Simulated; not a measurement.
# Ce2, PBE0: a self-consistent calculation at fixed positions

Program: an electronic-structure code (development build), plane waves with its own PAW datasets. The cell is strained, with displaced atoms. It was generated, and needn't be a real material.

## Input

Lengths are in Å, energies in eV and positions fractional. Keys for the starting density, mixing and convergence are left out.

```yaml
crystal:
  lattice:
    - [1.62825767, 3.04466836, 0.03782298]
    - [1.54282306, -3.00066391, 0.00570781]
    - [-0.07380819, -0.02804664, -5.29831181]
  atoms:
    - { symbol: Ce, position: [0.1391802, 0.91670711, 0.7491517] }
    - { symbol: Ce, position: [0.89721228, 0.08526475, 0.26354677] }
kpoints:
  mp_grid: { grid: [4, 4, 2], shift: [0, 0, 0] }
magnetization:
  spin_polarized: false
scf:
  occupations: { method: fermi_dirac, width: 0.0136 }
hamiltonian:
  pseudopotentials: { kind: paw }
  xc: pbe0
basis:
  ecutwfc: 420
```

## Result

The hybrid ran on the mesh above. Its free energy and density were then corrected to a 6×6×4 mesh, by adding the change that a PBE run showed between the two meshes.

- Free energy: -13154.0401 eV per cell, -6577.0200 eV per atom (its zero depends on the PAW datasets)
- Valence electrons: 24
- k-points at the start of the run: 20
- Spin: not polarised

Electrons near each atom are the smooth valence density's integral over a sphere (radii in Å: Ce 1.40). The spheres may overlap, only waves up to 11 Å⁻¹ are summed, and the values aren't ionic charges.

| Atom | Electrons |
|---|---|
| Ce 1 | 9.61 |
| Ce 2 | 9.61 |

Long-wave Fourier components of the smooth valence density, as its integral over the cell times exp(-iG·r), in electrons:

| h k l | d, Å | Re | Im |
|---|---|---|---|
| 0 0 1 | 5.297 | -0.80 | 0.03 |
| 1 -1 0 | 3.022 | 2.54 | -0.28 |
| 1 0 0 | 2.839 | 5.83 | -0.67 |
| 0 1 0 | 2.775 | 6.66 | -0.04 |
| 0 0 2 | 2.648 | -6.69 | 0.54 |
| 1 -1 -1 | 2.636 | -6.52 | 0.45 |
| 1 -1 1 | 2.613 | 6.08 | -0.91 |
| 1 0 -1 | 2.534 | -4.41 | 0.33 |
| 0 1 -1 | 2.478 | 2.66 | 0.09 |
| 1 0 1 | 2.473 | 3.69 | -0.57 |
| 0 1 1 | 2.439 | -3.03 | 0.14 |
| 1 -1 -2 | 2.002 | -0.49 | 0.01 |
| 1 -1 2 | 1.982 | -0.88 | 0.17 |
| 1 0 -2 | 1.966 | -1.65 | 0.06 |

This state isn't known to be the ground state.
